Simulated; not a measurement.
# V2O4, PBE: a self-consistent calculation at fixed positions

Program: an electronic-structure code (development build), plane waves with its own PAW datasets. The cell is a known structure type with other elements put in, at an estimated volume. It was generated, and needn't be a real material.

## Input

Lengths are in Å, energies in eV and positions fractional. Keys for the starting density, mixing and convergence are left out.

```yaml
crystal:
  lattice:
    - [4.64095966, 0.0, 0.0]
    - [0.0, 4.64095966, 0.0]
    - [0.0, 0.0, 3.05074261]
  atoms:
    - { symbol: V, position: [0.0, 0.0, 0.0], spin: 1.0 }
    - { symbol: V, position: [0.5, 0.5, 0.5], spin: 1.0 }
    - { symbol: O, position: [0.304, 0.304, 0.0] }
    - { symbol: O, position: [0.696, 0.696, 0.0] }
    - { symbol: O, position: [0.804, 0.196, 0.5] }
    - { symbol: O, position: [0.196, 0.804, 0.5] }
kpoints:
  mp_grid: { grid: [4, 4, 6], shift: [0.0, 0.0, 0.0] }
magnetization:
  spin_polarized: true
scf:
  occupations: { method: gaussian, width: 0.0194 }
hamiltonian:
  pseudopotentials: { kind: paw }
  xc: pbe
basis:
  ecutwfc: 420
```

## Result

- Free energy: -8098.2246 eV per cell, -1349.7041 eV per atom (its zero depends on the PAW datasets)
- Energy extrapolated to zero smearing: -8098.2242 eV per cell
- Valence electrons: 50
- k-points at the start of the run: 24
- Spin: collinear
- Total spin moment of the cell: about 2.0 μB

Electrons near each atom are the smooth valence density's integral over a sphere (radii in Å: V 1.40, O 0.95). The spheres may overlap, only waves up to 11 Å⁻¹ are summed, and the values aren't ionic charges. The spin moments are the program's own, from other spheres that don't overlap.

| Atom | Electrons | Spin moment, μB |
|---|---|---|
| V 1 | 12.74 | 0.91 |
| V 2 | 12.74 | 0.91 |
| O 3 | 5.66 | -0.08 |
| O 4 | 5.66 | -0.08 |
| O 5 | 5.66 | -0.08 |
| O 6 | 5.66 | -0.08 |

Long-wave Fourier components of the smooth valence density, as its integral over the cell times exp(-iG·r), in electrons:

| h k l | d, Å | Re | Im |
|---|---|---|---|
| 1 1 0 | 3.282 | 19.3 | 0.00 |
| 1 -1 0 | 3.282 | 19.3 | 0.00 |
| 0 1 1 | 2.549 | 9.15 | 0.00 |
| 0 1 -1 | 2.549 | 9.15 | 0.00 |
| 1 0 1 | 2.549 | 9.15 | 0.00 |
| 1 0 -1 | 2.549 | 9.15 | 0.00 |
| 0 2 0 | 2.321 | 2.09 | 0.00 |
| 2 0 0 | 2.321 | 2.09 | 0.00 |
| 1 1 1 | 2.234 | -12.3 | 0.00 |
| 1 1 -1 | 2.234 | -12.3 | 0.00 |
| 1 -1 1 | 2.234 | 12.3 | 0.00 |
| 1 -1 -1 | 2.234 | 12.3 | 0.00 |
| 1 2 0 | 2.075 | 7.48 | 0.00 |
| 1 -2 0 | 2.075 | -7.48 | 0.00 |

This state isn't known to be the ground state.
